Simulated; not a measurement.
# PtF2, a composed functional: a self-consistent calculation at fixed positions

Program: an electronic-structure code (development build), plane waves with its own PAW datasets. The system is an isolated atom, molecule or cluster in a periodic box.

## Input

Lengths are in Å, energies in eV and positions fractional. Keys for the starting density, mixing and convergence are left out.

```yaml
crystal:
  lattice:
    - [9.273085, 0.0, 0.0]
    - [0.0, 8.670307, 0.0]
    - [0.0, 0.0, 11.074405]
  atoms:
    - { symbol: Pt, position: [0.439562782, 0.52987786, 0.479345945] }
    - { symbol: F, position: [0.519927803, 0.493255544, 0.631934805] }
    - { symbol: F, position: [0.560437218, 0.47012214, 0.368065195] }
kpoints:
  mp_grid: { grid: [1, 1, 1], shift: [0.0, 0.0, 0.0] }
magnetization:
  spin_polarized: false
scf:
  occupations: { method: fermi_dirac, width: 0.0468 }
  lower_state_search: "off"
hamiltonian:
  pseudopotentials: { kind: paw }
  xc:
    exchange: { pbe: { weight: 1.0, kappa: 1.002, mu: 0.2121 } }
    correlation: pbe
basis:
  ecutwfc: 420
```

## Result

- Free energy: -14127.8515 eV per cell, -4709.2838 eV per atom (its zero depends on the PAW datasets)
- Energy extrapolated to zero smearing: -14127.8515 eV per cell
- Valence electrons: 32
- k-points at the start of the run: 1
- Spin: not polarised

Electrons near each atom are the smooth valence density's integral over a sphere (radii in Å: Pt 1.40, F 0.96). The spheres may overlap, only waves up to 11 Å⁻¹ are summed, and the values aren't ionic charges.

| Atom | Electrons |
|---|---|
| Pt 1 | 17.30 |
| F 2 | 6.65 |
| F 3 | 6.77 |

Long-wave Fourier components of the smooth valence density, as its integral over the cell times exp(-iG·r), in electrons:

| h k l | d, Å | Re | Im |
|---|---|---|---|
| 0 0 1 | 11.074 | -26.3 | -2.16 |
| 1 0 0 | 9.273 | -28.8 | -2.69 |
| 0 1 0 | 8.670 | -29.9 | 1.46 |
| 1 0 1 | 7.110 | 24.0 | 5.16 |
| 1 0 -1 | 7.110 | 23.1 | 2.03 |
| 0 1 1 | 6.827 | 24.2 | 0.02 |
| 0 1 -1 | 6.827 | 24.8 | -3.77 |
| 1 1 0 | 6.333 | 28.5 | 1.10 |
| 1 -1 0 | 6.333 | 25.5 | 3.62 |
| 0 0 2 | 5.537 | 13.5 | 3.88 |
| 1 1 1 | 5.498 | -23.5 | -3.39 |
| 1 1 -1 | 5.498 | -23.2 | 0.20 |
| 1 -1 1 | 5.498 | -21.5 | -5.77 |
| 1 -1 -1 | 5.498 | -20.0 | -3.97 |

This state isn't known to be the ground state.
